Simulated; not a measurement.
# Mg4I7, PBE: a self-consistent calculation at fixed positions

Program: an electronic-structure code (development build), plane waves with its own PAW datasets. The cell is a crystal's, with a point defect. It was generated, and needn't be a real material.

## Input

Lengths are in Å, energies in eV and positions fractional. Keys for the starting density, mixing and convergence are left out.

```yaml
crystal:
  lattice:
    - [8.324584, 0.01103, 0.05233]
    - [-4.15274, 7.003879, 0.093064]
    - [0.043482, 0.114395, 6.624887]
  atoms:
    - { symbol: Mg, position: [0.987076, 0.989935, 0.974724] }
    - { symbol: Mg, position: [0.995193, 0.512423, 0.019532] }
    - { symbol: Mg, position: [0.503218, 0.009195, 0.978131] }
    - { symbol: Mg, position: [0.516367, 0.459948, 0.988413] }
    - { symbol: I, position: [0.128742, 0.304189, 0.230456] }
    - { symbol: I, position: [0.222906, 0.867688, 0.245047] }
    - { symbol: I, position: [0.688502, 0.369521, 0.268459] }
    - { symbol: I, position: [0.692961, 0.886393, 0.29777] }
    - { symbol: I, position: [0.352872, 0.169125, 0.756656] }
    - { symbol: I, position: [0.83253, 0.179635, 0.717716] }
    - { symbol: I, position: [0.822828, 0.663303, 0.726692] }
kpoints:
  mp_grid: { grid: [3, 3, 3], shift: [0.0, 0.0, 0.0] }
magnetization:
  spin_polarized: false
scf:
  occupations: { method: fermi_dirac }
hamiltonian:
  pseudopotentials: { kind: paw }
  xc: pbe
total_charge: 2
basis:
  ecutwfc: 420
```

## Result

- Free energy: -60305.4899 eV per cell, -5482.3173 eV per atom (its zero depends on the PAW datasets)
- Energy extrapolated to zero smearing: -60305.3963 eV per cell
- Valence electrons: 157
- k-points at the start of the run: 14
- Spin: not polarised

Electrons near each atom are the smooth valence density's integral over a sphere (radii in Å: Mg 1.40, I 1.40). The spheres may overlap, only waves up to 11 Å⁻¹ are summed, and the values aren't ionic charges.

| Atom | Electrons |
|---|---|
| Mg 1 | 8.73 |
| Mg 2 | 8.73 |
| Mg 3 | 8.84 |
| Mg 4 | 8.85 |
| I 5 | 15.05 |
| I 6 | 15.07 |
| I 7 | 15.10 |
| I 8 | 14.96 |
| I 9 | 15.16 |
| I 10 | 15.03 |
| I 11 | 15.06 |

Long-wave Fourier components of the smooth valence density, as its integral over the cell times exp(-iG·r), in electrons:

| h k l | d, Å | Re | Im |
|---|---|---|---|
| 1 0 0 | 7.164 | 7.22 | 19.3 |
| 1 -1 0 | 7.149 | 1.59 | -16.7 |
| 0 1 0 | 7.006 | 12.6 | -19.9 |
| 0 0 1 | 6.622 | 26.9 | -12.6 |
| 1 0 1 | 4.933 | -10.9 | -8.45 |
| 0 1 1 | 4.897 | 6.94 | -1.02 |
| 1 -1 -1 | 4.874 | -14.2 | -16.8 |
| 1 -1 1 | 4.842 | 14.3 | 3.99 |
| 1 0 -1 | 4.795 | 12.2 | -10.3 |
| 0 1 -1 | 4.732 | -10.4 | -7.05 |
| 2 -1 0 | 4.162 | -10.6 | 15.6 |
| 1 1 0 | 4.077 | -12.8 | -7.35 |
| 1 -2 0 | 4.069 | -13.2 | 11.9 |
| 2 0 0 | 3.582 | -14.9 | -0.98 |

This state isn't known to be the ground state.
